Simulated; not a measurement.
# Sr2Zn4, a composed functional: a self-consistent calculation at fixed positions

Program: an electronic-structure code (development build), plane waves with its own PAW datasets. The cell is strained, with displaced atoms. It was generated, and needn't be a real material.

## Input

Lengths are in Å, energies in eV and positions fractional. Keys for the starting density, mixing and convergence are left out.

```yaml
crystal:
  lattice:
    - [-2.448846, 3.986266, 4.015733]
    - [4.883485, 0.000181, -0.008862]
    - [2.449141, 3.958491, -3.987865]
  atoms:
    - { symbol: Sr, position: [0.329357, 0.092992, 0.174379] }
    - { symbol: Sr, position: [0.693403, 0.961813, 0.844993] }
    - { symbol: Zn, position: [0.305287, 0.328743, 0.646858] }
    - { symbol: Zn, position: [0.906122, 0.327832, 0.202769] }
    - { symbol: Zn, position: [0.74886, 0.628982, 0.32984] }
    - { symbol: Zn, position: [0.045429, 0.692938, 0.759912] }
kpoints:
  mp_grid: { grid: [3, 4, 3], shift: [0.5, 0.5, 0.5] }
magnetization:
  spin_polarized: false
scf:
  occupations: { method: methfessel_paxton, width: 0.0882 }
  lower_state_search: "off"
hamiltonian:
  pseudopotentials: { kind: paw }
  xc:
    exchange: { pbe: { weight: 1.0, kappa: 0.893, mu: 0.2034 } }
    correlation: { pbe: { weight: 1.0, beta: 0.0737 } }
basis:
  ecutwfc: 420
```

## Result

- Free energy: -20313.0869 eV per cell, -3385.5145 eV per atom (its zero depends on the PAW datasets)
- Energy extrapolated to zero smearing: -20313.0870 eV per cell
- Valence electrons: 68
- k-points at the start of the run: 18
- Spin: not polarised

Electrons near each atom are the smooth valence density's integral over a sphere (radii in Å: Sr 1.40, Zn 1.40). The spheres may overlap, only waves up to 11 Å⁻¹ are summed, and the values aren't ionic charges.

| Atom | Electrons |
|---|---|
| Sr 1 | 8.04 |
| Sr 2 | 8.08 |
| Zn 3 | 11.05 |
| Zn 4 | 11.17 |
| Zn 5 | 11.18 |
| Zn 6 | 11.07 |

Long-wave Fourier components of the smooth valence density, as its integral over the cell times exp(-iG·r), in electrons:

| h k l | d, Å | Re | Im |
|---|---|---|---|
| 1 0 0 | 5.655 | 9.17 | 4.09 |
| 0 0 1 | 5.616 | -0.03 | -0.88 |
| 1 -1 -1 | 4.174 | -6.82 | 1.11 |
| 0 1 0 | 4.161 | -8.11 | -3.01 |
| 0 1 1 | 4.160 | 1.68 | 2.64 |
| 1 -1 0 | 4.160 | 2.20 | -8.52 |
| 1 0 -1 | 3.997 | -11.6 | 3.19 |
| 1 0 1 | 3.972 | 16.6 | 2.84 |
| 2 -1 -1 | 2.892 | -27.6 | 5.73 |
| 1 1 0 | 2.883 | -17.4 | 2.02 |
| 2 -1 0 | 2.883 | -18.8 | -7.94 |
| 1 -1 -2 | 2.882 | 4.09 | 7.07 |
| 1 1 1 | 2.878 | -27.5 | -0.94 |
| 0 1 -1 | 2.873 | 14.3 | -3.56 |

This state isn't known to be the ground state.
